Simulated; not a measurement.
# CdOS, a composed functional: a self-consistent calculation at fixed positions

Program: an electronic-structure code (development build), plane waves with its own PAW datasets. The system is an isolated atom, molecule or cluster in a periodic box.

## Input

Lengths are in Å, energies in eV and positions fractional. Keys for the starting density, mixing and convergence are left out.

```yaml
crystal:
  lattice:
    - [13.955769, 0.0, 0.0]
    - [0.0, 13.955769, 0.0]
    - [0.0, 0.0, 13.955769]
  atoms:
    - { symbol: Cd, position: [0.5, 0.5, 0.5] }
    - { symbol: O, position: [0.481842555, 0.449012539, 0.652571261] }
    - { symbol: S, position: [0.434221507, 0.493347971, 0.738243692] }
kpoints:
  mp_grid: { grid: [1, 1, 1], shift: [0.0, 0.0, 0.0] }
magnetization:
  spin_polarized: false
scf:
  occupations: { method: gaussian, width: 0.0994 }
  lower_state_search: "off"
hamiltonian:
  pseudopotentials: { kind: paw }
  xc:
    exchange: { pbe: { weight: 1.0, kappa: 1.09, mu: 0.2497 } }
    correlation: pbe
basis:
  ecutwfc: 420
```

## Result

- Free energy: -9761.2059 eV per cell, -3253.7353 eV per atom (its zero depends on the PAW datasets)
- Energy extrapolated to zero smearing: -9761.1542 eV per cell
- Valence electrons: 32
- k-points at the start of the run: 1
- Spin: not polarised

Electrons near each atom are the smooth valence density's integral over a sphere (radii in Å: Cd 1.40, O 0.95, S 1.32). The spheres may overlap, only waves up to 11 Å⁻¹ are summed, and the values aren't ionic charges.

| Atom | Electrons |
|---|---|
| Cd 1 | 18.59 |
| O 2 | 5.78 |
| S 3 | 6.04 |

Long-wave Fourier components of the smooth valence density, as its integral over the cell times exp(-iG·r), in electrons:

| h k l | d, Å | Re | Im |
|---|---|---|---|
| 0 0 1 | 13.956 | -23.3 | 10.6 |
| 0 1 0 | 13.956 | -30.9 | -2.13 |
| 1 0 0 | 13.956 | -30.7 | -2.99 |
| 0 1 1 | 9.868 | 24.4 | -8.98 |
| 0 1 -1 | 9.868 | 20.9 | 11.1 |
| 1 0 1 | 9.868 | 25.5 | -9.26 |
| 1 0 -1 | 9.868 | 20.0 | 10.4 |
| 1 1 0 | 9.868 | 29.4 | 4.89 |
| 1 -1 0 | 9.868 | 30.0 | 0.79 |
| 1 1 1 | 8.057 | -26.4 | 7.44 |
| 1 1 -1 | 8.057 | -17.7 | -10.6 |
| 1 -1 1 | 8.057 | -23.2 | 10.1 |
| 1 -1 -1 | 8.057 | -21.3 | -9.00 |
| 0 0 2 | 6.978 | 11.2 | -6.05 |

This state isn't known to be the ground state.
